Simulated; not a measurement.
# Tl3Er3Pd3, LDA: a self-consistent calculation at fixed positions

Program: an electronic-structure code (development build), plane waves with its own PAW datasets. The cell matches entry 1524358 of the Crystallography Open Database, at 1.017 times its volume per atom.

## Input

Lengths are in Å, energies in eV and positions fractional. Keys for the starting density, mixing and convergence are left out.

```yaml
crystal:
  lattice:
    - [7.766516, 0.0, 0.0]
    - [-3.883258, 6.726002, 0.0]
    - [0.0, 0.0, 3.723342]
  atoms:
    - { symbol: Tl, position: [0.245, 0.0, 0.0] }
    - { symbol: Tl, position: [0.755, 0.755, 0.0] }
    - { symbol: Tl, position: [0.0, 0.245, 0.0] }
    - { symbol: Er, position: [0.585, 0.0, 0.5] }
    - { symbol: Er, position: [0.415, 0.415, 0.5] }
    - { symbol: Er, position: [0.0, 0.585, 0.5] }
    - { symbol: Pd, position: [0.3333, 0.6667, 0.0] }
    - { symbol: Pd, position: [0.6667, 0.3333, 0.0] }
    - { symbol: Pd, position: [0.0, 0.0, 0.5] }
kpoints:
  mp_grid: { grid: [3, 3, 5], shift: [0.0, 0.0, 0.5] }
magnetization:
  spin_polarized: false
scf:
  occupations: { method: fermi_dirac }
  lower_state_search: "off"
hamiltonian:
  pseudopotentials: { kind: paw }
  xc: lda
basis:
  ecutwfc: 420
```

## Result

- Free energy: -89565.1037 eV per cell, -9951.6782 eV per atom (its zero depends on the PAW datasets)
- Energy extrapolated to zero smearing: -89564.2457 eV per cell
- Valence electrons: 159
- k-points at the start of the run: 12
- Spin: not polarised

Electrons near each atom are the smooth valence density's integral over a sphere (radii in Å: Tl 1.40, Er 1.40, Pd 1.40). The spheres may overlap, only waves up to 11 Å⁻¹ are summed, and the values aren't ionic charges.

| Atom | Electrons |
|---|---|
| Tl 1 | 11.49 |
| Tl 2 | 11.49 |
| Tl 3 | 11.49 |
| Er 4 | 20.02 |
| Er 5 | 20.02 |
| Er 6 | 20.02 |
| Pd 7 | 17.31 |
| Pd 8 | 17.31 |
| Pd 9 | 17.57 |

Long-wave Fourier components of the smooth valence density, as its integral over the cell times exp(-iG·r), in electrons:

| h k l | d, Å | Re | Im |
|---|---|---|---|
| 1 0 0 | 6.726 | -2.37 | 0.00 |
| 0 1 0 | 6.726 | -2.37 | 0.00 |
| 1 -1 0 | 6.726 | -2.39 | 0.00 |
| 1 1 0 | 3.883 | 12.4 | 14.8 |
| 2 -1 0 | 3.883 | 12.4 | -14.8 |
| 1 -2 0 | 3.883 | 12.4 | 14.8 |
| 0 0 1 | 3.723 | -10.4 | 0.00 |
| 2 0 0 | 3.363 | 22.9 | 0.00 |
| 0 2 0 | 3.363 | 22.9 | 0.00 |
| 2 -2 0 | 3.363 | 22.9 | 0.00 |
| 0 1 1 | 3.257 | -5.83 | 0.00 |
| 0 1 -1 | 3.257 | -5.83 | 0.00 |
| 1 0 1 | 3.257 | -5.83 | 0.00 |
| 1 0 -1 | 3.257 | -5.83 | 0.00 |

This state isn't known to be the ground state.
